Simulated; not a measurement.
# Ge4Rh4Lu4, r2SCAN: a self-consistent calculation at fixed positions

Program: an electronic-structure code (development build), plane waves with its own PAW datasets. The cell is strained, with displaced atoms. It was generated, and needn't be a real material.

## Input

Lengths are in Å, energies in eV and positions fractional. Keys for the starting density, mixing and convergence are left out.

```yaml
crystal:
  lattice:
    - [6.810193, 0.119386, -0.109965]
    - [0.074723, 4.317281, 0.021944]
    - [-0.122323, 0.039001, 7.461257]
  atoms:
    - { symbol: Ge, position: [0.812696, 0.251843, 0.620488] }
    - { symbol: Ge, position: [0.681422, 0.75981, 0.08914] }
    - { symbol: Ge, position: [0.28191, 0.244639, 0.881368] }
    - { symbol: Ge, position: [0.243455, 0.785565, 0.404325] }
    - { symbol: Rh, position: [0.152413, 0.205475, 0.559738] }
    - { symbol: Rh, position: [0.333063, 0.727234, 0.072078] }
    - { symbol: Rh, position: [0.638399, 0.249603, 0.964506] }
    - { symbol: Rh, position: [0.837576, 0.72749, 0.425572] }
    - { symbol: Lu, position: [0.491824, 0.259455, 0.292384] }
    - { symbol: Lu, position: [0.043486, 0.755708, 0.795337] }
    - { symbol: Lu, position: [0.032483, 0.27183, 0.196924] }
    - { symbol: Lu, position: [0.510131, 0.749465, 0.726605] }
kpoints:
  mp_grid: { grid: [3, 4, 3], shift: [0.0, 0.0, 0.0] }
magnetization:
  spin_polarized: false
scf:
  occupations: { method: fermi_dirac }
  lower_state_search: "off"
hamiltonian:
  pseudopotentials: { kind: paw }
  xc: r2scan
basis:
  ecutwfc: 500
```

## Result

- Free energy: -101857.6761 eV per cell, -8488.1397 eV per atom (its zero depends on the PAW datasets)
- Energy extrapolated to zero smearing: -101857.5777 eV per cell
- Valence electrons: 224
- k-points at the start of the run: 19
- Spin: not polarised

Electrons near each atom are the smooth valence density's integral over a sphere (radii in Å: Ge 1.40, Rh 1.40, Lu 1.40). The spheres may overlap, only waves up to 11 Å⁻¹ are summed, and the values aren't ionic charges.

| Atom | Electrons |
|---|---|
| Ge 1 | 13.18 |
| Ge 2 | 13.47 |
| Ge 3 | 13.40 |
| Ge 4 | 13.39 |
| Rh 5 | 16.64 |
| Rh 6 | 16.60 |
| Rh 7 | 16.59 |
| Rh 8 | 16.24 |
| Lu 9 | 22.98 |
| Lu 10 | 23.01 |
| Lu 11 | 22.87 |
| Lu 12 | 22.92 |

Long-wave Fourier components of the smooth valence density, as the integral over the cell of the density times exp(-iG·r), in electrons:

| h k l | d, Å | Re | Im |
|---|---|---|---|
| 0 0 1 | 7.458 | 5.79 | -0.34 |
| 1 0 0 | 6.804 | -4.42 | -13.5 |
| 1 0 -1 | 5.111 | -18.7 | -5.22 |
| 1 0 1 | 4.947 | -17.7 | 3.11 |
| 0 1 0 | 4.315 | 0.12 | 0.14 |
| 0 1 1 | 3.753 | -33.8 | 6.33 |
| 0 0 2 | 3.729 | -20.4 | 0.16 |
| 0 1 -1 | 3.717 | 24.4 | -4.79 |
| 1 1 0 | 3.703 | 0.11 | -9.42 |
| 1 -1 0 | 3.588 | 1.76 | 0.16 |
| 2 0 0 | 3.402 | 17.7 | -16.8 |
| 1 1 -1 | 3.328 | 0.61 | -0.64 |
| 1 0 -2 | 3.316 | -11.6 | 13.2 |
| 1 1 1 | 3.306 | 6.91 | 15.7 |

This state isn't known to be the ground state.
